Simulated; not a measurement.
# F6MgPd, a composed functional: a self-consistent calculation at fixed positions

Program: an electronic-structure code (development build), plane waves with its own PAW datasets. The cell is strained, with displaced atoms. It was generated, and needn't be a real material.

## Input

Lengths are in Å, energies in eV and positions fractional. Keys for the starting density, mixing and convergence are left out.

```yaml
crystal:
  lattice:
    - [2.382884, 4.201879, -0.121731]
    - [-2.348397, 4.181968, -0.114758]
    - [-0.017787, -2.91781, 4.434978]
  atoms:
    - { symbol: F, position: [0.200668, 0.636224, 0.777063] }
    - { symbol: F, position: [0.905233, 0.268007, 0.805129] }
    - { symbol: F, position: [0.633488, 0.878947, 0.755508] }
    - { symbol: F, position: [0.742749, 0.355156, 0.241694] }
    - { symbol: F, position: [0.101423, 0.76666, 0.229513] }
    - { symbol: F, position: [0.414479, 0.076125, 0.201696] }
    - { symbol: Mg, position: [0.498648, 0.479736, 0.506877] }
    - { symbol: Pd, position: [0.009558, 0.970027, 0.989114] }
kpoints:
  mp_grid: { grid: [3, 3, 3], shift: [0, 0, 0] }
magnetization:
  spin_polarized: false
scf:
  occupations: { method: fermi_dirac, width: 0.0115 }
hamiltonian:
  pseudopotentials: { kind: paw }
  xc: { exchange: pbe, correlation: pbe, exx: { coeff: 0.306 } }
basis:
  ecutwfc: 420
```

## Result

The hybrid ran on the mesh above. Its free energy and density were then corrected to a 5×5×4 mesh, by adding the change that a PBE run showed between the two meshes.

- Free energy: -13745.5299 eV per cell, -1718.1912 eV per atom (its zero depends on the PAW datasets)
- Valence electrons: 70
- k-points at the start of the run: 14
- Spin: not polarised

Electrons near each atom are the smooth valence density's integral over a sphere (radii in Å: F 0.96, Mg 1.40, Pd 1.40). The spheres may overlap, only waves up to 11 Å⁻¹ are summed, and the values aren't ionic charges.

| Atom | Electrons |
|---|---|
| F 1 | 7.19 |
| F 2 | 6.84 |
| F 3 | 6.90 |
| F 4 | 6.83 |
| F 5 | 6.90 |
| F 6 | 6.82 |
| Mg 7 | 9.91 |
| Pd 8 | 20.38 |

Long-wave Fourier components of the smooth valence density, as its integral over the cell times exp(-iG·r), in electrons:

| h k l | d, Å | Re | Im |
|---|---|---|---|
| 0 0 1 | 4.351 | 12.3 | 1.03 |
| 1 1 -1 | 4.054 | 5.90 | 2.40 |
| 1 0 0 | 3.907 | 7.65 | 0.77 |
| 0 1 0 | 3.888 | 7.32 | 2.55 |
| 1 0 -1 | 3.541 | 23.2 | -4.86 |
| 0 1 -1 | 3.515 | 24.8 | 3.48 |
| 1 1 0 | 3.437 | 22.4 | 3.34 |
| 1 1 -2 | 2.647 | 12.2 | -3.76 |
| 1 0 1 | 2.525 | 14.9 | 1.60 |
| 0 1 1 | 2.523 | 12.8 | 0.05 |
| 2 1 -1 | 2.413 | 5.41 | 0.79 |
| 1 2 -1 | 2.395 | 1.31 | 5.03 |
| 1 -1 0 | 2.366 | -0.52 | -4.01 |
| 1 0 -2 | 2.238 | 2.86 | -7.32 |

This state isn't known to be the ground state.
